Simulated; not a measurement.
# V2Cd2Bi2O8, r2SCAN +U: a self-consistent calculation at fixed positions

Program: an electronic-structure code (development build), plane waves with its own PAW datasets. The cell is a known structure type with other elements put in, at an estimated volume. It was generated, and needn't be a real material.

## Input

Lengths are in Å, energies in eV and positions fractional. Keys for the starting density, mixing and convergence are left out.

```yaml
crystal:
  lattice:
    - [3.16311, 4.842449, 0.0]
    - [3.16311, -4.842449, 0.0]
    - [0.0, 0.0, -7.088725]
  atoms:
    - { symbol: V, position: [0.3608, 0.6392, 0.25] }
    - { symbol: V, position: [0.6392, 0.3608, 0.75] }
    - { symbol: Cd, position: [0.0, 0.0, 0.5] }
    - { symbol: Cd, position: [0.0, 0.0, 0.0] }
    - { symbol: Bi, position: [0.6874, 0.3126, 0.25] }
    - { symbol: Bi, position: [0.3126, 0.6874, 0.75] }
    - { symbol: O, position: [0.7133, 0.7639, 0.25] }
    - { symbol: O, position: [0.2867, 0.2361, 0.75] }
    - { symbol: O, position: [0.7639, 0.7133, 0.75] }
    - { symbol: O, position: [0.2361, 0.2867, 0.25] }
    - { symbol: O, position: [0.2533, 0.7467, 0.4577] }
    - { symbol: O, position: [0.7467, 0.2533, 0.9577] }
    - { symbol: O, position: [0.7467, 0.2533, 0.5423] }
    - { symbol: O, position: [0.2533, 0.7467, 0.0423] }
kpoints:
  mp_grid: { grid: [4, 4, 3], shift: [0.0, 0.0, 0.0] }
magnetization:
  spin_polarized: false
scf:
  occupations: { method: fermi_dirac, width: 0.0669 }
  lower_state_search: "off"
hamiltonian:
  pseudopotentials: { kind: paw }
  xc: r2scan
  hubbard:
    projectors: all-electron-ortho-atomic
    sites: [{ species: V, l: d, u_eff: 5.53 }]
basis:
  ecutwfc: 500
```

## Result

- Free energy: -51729.7819 eV per cell, -3694.9844 eV per atom (its zero depends on the PAW datasets)
- Energy extrapolated to zero smearing: -51729.7505 eV per cell
- Valence electrons: 144
- k-points at the start of the run: 14
- Spin: not polarised

Electrons near each atom are the smooth valence density's integral over a sphere (radii in Å: V 1.40, Cd 1.40, Bi 1.40, O 0.95). The spheres may overlap, only waves up to 11 Å⁻¹ are summed, and the values aren't ionic charges.

| Atom | Electrons |
|---|---|
| V 1 | 13.45 |
| V 2 | 13.45 |
| Cd 3 | 18.46 |
| Cd 4 | 18.46 |
| Bi 5 | 12.68 |
| Bi 6 | 12.68 |
| O 7 | 5.65 |
| O 8 | 5.65 |
| O 9 | 5.65 |
| O 10 | 5.65 |
| O 11 | 5.74 |
| O 12 | 5.74 |
| O 13 | 5.74 |
| O 14 | 5.74 |

Eigenvalues of the Hubbard occupation matrices (for one spin):

- V 1 3d: 0.14 0.17 0.21 0.23 0.86
- V 2 3d: 0.14 0.17 0.21 0.23 0.86

Long-wave Fourier components of the smooth valence density, as its integral over the cell times exp(-iG·r), in electrons:

| h k l | d, Å | Re | Im |
|---|---|---|---|
| 0 1 0 | 5.296 | 9.63 | 0.00 |
| 1 0 0 | 5.296 | 9.63 | 0.00 |
| 1 -1 0 | 4.842 | 12.8 | 0.00 |
| 0 1 1 | 4.243 | 1.95 | 0.00 |
| 0 1 -1 | 4.243 | -1.95 | 0.00 |
| 1 0 1 | 4.243 | -1.95 | 0.00 |
| 1 0 -1 | 4.243 | 1.95 | 0.00 |
| 1 -1 1 | 3.998 | 11.7 | 0.00 |
| 1 -1 -1 | 3.998 | -11.7 | 0.00 |
| 0 0 2 | 3.544 | -9.25 | 0.00 |
| 1 1 0 | 3.163 | 61.0 | 0.00 |
| 0 1 2 | 2.946 | 43.8 | 0.00 |
| 0 1 -2 | 2.946 | 43.8 | 0.00 |
| 1 0 2 | 2.946 | 43.8 | 0.00 |

A later search on this cell and these settings reached a state 10 meV per atom lower, so the state above isn't the ground state.
